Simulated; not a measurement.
# C4O4, PBE: a self-consistent calculation at fixed positions

Program: an electronic-structure code (development build), plane waves with its own PAW datasets. The cell matches entry 1010305 of the Crystallography Open Database, at 1.000 times its volume per atom.

## Input

Lengths are in Å, energies in eV and positions fractional. Keys for the starting density, mixing and convergence are left out.

```yaml
crystal:
  lattice:
    - [5.63, 0.0, 0.0]
    - [0.0, 5.63, 0.0]
    - [0.0, 0.0, 5.63]
  atoms:
    - { symbol: C, position: [0.958, 0.958, 0.958] }
    - { symbol: C, position: [0.542, 0.042, 0.458] }
    - { symbol: C, position: [0.458, 0.542, 0.042] }
    - { symbol: C, position: [0.042, 0.458, 0.542] }
    - { symbol: O, position: [0.067, 0.067, 0.067] }
    - { symbol: O, position: [0.433, 0.933, 0.567] }
    - { symbol: O, position: [0.567, 0.433, 0.933] }
    - { symbol: O, position: [0.933, 0.567, 0.433] }
kpoints:
  mp_grid: { grid: [3, 3, 3], shift: [0.5, 0.5, 0.5] }
magnetization:
  spin_polarized: false
scf:
  occupations: { method: fermi_dirac }
  lower_state_search: "off"
hamiltonian:
  pseudopotentials: { kind: paw }
  xc: pbe
basis:
  ecutwfc: 420
```

## Result

- Free energy: -3265.0978 eV per cell, -408.1372 eV per atom (its zero depends on the PAW datasets)
- Energy extrapolated to zero smearing: -3265.0978 eV per cell
- Valence electrons: 40
- k-points at the start of the run: 4
- Spin: not polarised

Electrons near each atom are the smooth valence density's integral over a sphere (radii in Å: C 1.06, O 0.95). The spheres may overlap, only waves up to 11 Å⁻¹ are summed, and the values aren't ionic charges.

| Atom | Electrons |
|---|---|
| C 1 | 5.15 |
| C 2 | 5.15 |
| C 3 | 5.15 |
| C 4 | 5.15 |
| O 5 | 6.13 |
| O 6 | 6.13 |
| O 7 | 6.13 |
| O 8 | 6.13 |

Long-wave Fourier components of the smooth valence density, as its integral over the cell times exp(-iG·r), in electrons:

| h k l | d, Å | Re | Im |
|---|---|---|---|
| 0 1 1 | 3.981 | 0.00 | -4.43 |
| 0 1 -1 | 3.981 | 0.00 | -4.43 |
| 1 0 1 | 3.981 | 0.00 | -4.43 |
| 1 0 -1 | 3.981 | 0.00 | 4.43 |
| 1 1 0 | 3.981 | 0.00 | -4.43 |
| 1 -1 0 | 3.981 | 0.00 | -4.43 |
| 1 1 1 | 3.251 | 22.2 | 0.93 |
| 1 1 -1 | 3.251 | 22.2 | -0.93 |
| 1 -1 1 | 3.251 | 22.2 | -0.93 |
| 1 -1 -1 | 3.251 | 22.2 | 0.93 |
| 0 0 2 | 2.815 | 17.9 | 0.00 |
| 0 2 0 | 2.815 | 17.9 | 0.00 |
| 2 0 0 | 2.815 | 17.9 | 0.00 |
| 0 1 2 | 2.518 | 0.00 | -6.76 |

This state isn't known to be the ground state.
